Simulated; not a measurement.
# Lu, a composed functional: a self-consistent calculation at fixed positions

Program: an electronic-structure code (development build), plane waves with its own PAW datasets. The system is an isolated atom, molecule or cluster in a periodic box.

## Input

Lengths are in Å, energies in eV and positions fractional. Keys for the starting density, mixing and convergence are left out.

```yaml
crystal:
  lattice:
    - [9.417816, 0.0, 0.0]
    - [0.0, 9.417816, 0.0]
    - [0.0, 0.0, 9.417816]
  atoms:
    - { symbol: Lu, position: [0.5, 0.5, 0.5], spin: 1.0 }
kpoints:
  mp_grid: { grid: [1, 1, 1], shift: [0.0, 0.0, 0.0] }
magnetization:
  spin_polarized: true
scf:
  occupations: { method: gaussian, width: 0.186 }
hamiltonian:
  pseudopotentials: { kind: paw }
  xc: { exchange: r2scan, correlation: pbesol }
basis:
  ecutwfc: 500
```

## Result

- Free energy: -14750.9348 eV per cell, -14750.9348 eV per atom (its zero depends on the PAW datasets)
- Energy extrapolated to zero smearing: -14750.9348 eV per cell
- Valence electrons: 25
- k-points at the start of the run: 1 (the crystal's symmetry wasn't imposed)
- Spin: collinear
- Total spin moment of the cell: about 1.0 μB

Electrons near each atom are the smooth valence density's integral over a sphere (radii in Å: Lu 1.40). The spheres may overlap, only waves up to 11 Å⁻¹ are summed, and the values aren't ionic charges. The spin moments are the program's own, from other spheres that don't overlap.

| Atom | Electrons | Spin moment, μB |
|---|---|---|
| Lu 1 | 22.72 | 0.99 |

Long-wave Fourier components of the smooth valence density, as its integral over the cell times exp(-iG·r), in electrons:

| h k l | d, Å | Re | Im |
|---|---|---|---|
| 0 0 1 | 9.418 | -23.7 | 0.00 |
| 0 1 0 | 9.418 | -23.7 | 0.00 |
| 1 0 0 | 9.418 | -23.7 | 0.00 |
| 0 1 1 | 6.659 | 22.5 | 0.00 |
| 0 1 -1 | 6.659 | 22.5 | 0.00 |
| 1 0 1 | 6.659 | 22.6 | 0.00 |
| 1 0 -1 | 6.659 | 22.6 | 0.00 |
| 1 1 0 | 6.659 | 22.6 | 0.00 |
| 1 -1 0 | 6.659 | 22.6 | 0.00 |
| 1 1 1 | 5.437 | -21.6 | 0.00 |
| 1 1 -1 | 5.437 | -21.6 | 0.00 |
| 1 -1 1 | 5.437 | -21.6 | 0.00 |
| 1 -1 -1 | 5.437 | -21.6 | 0.00 |
| 0 0 2 | 4.709 | 20.8 | 0.00 |

This state isn't known to be the ground state.
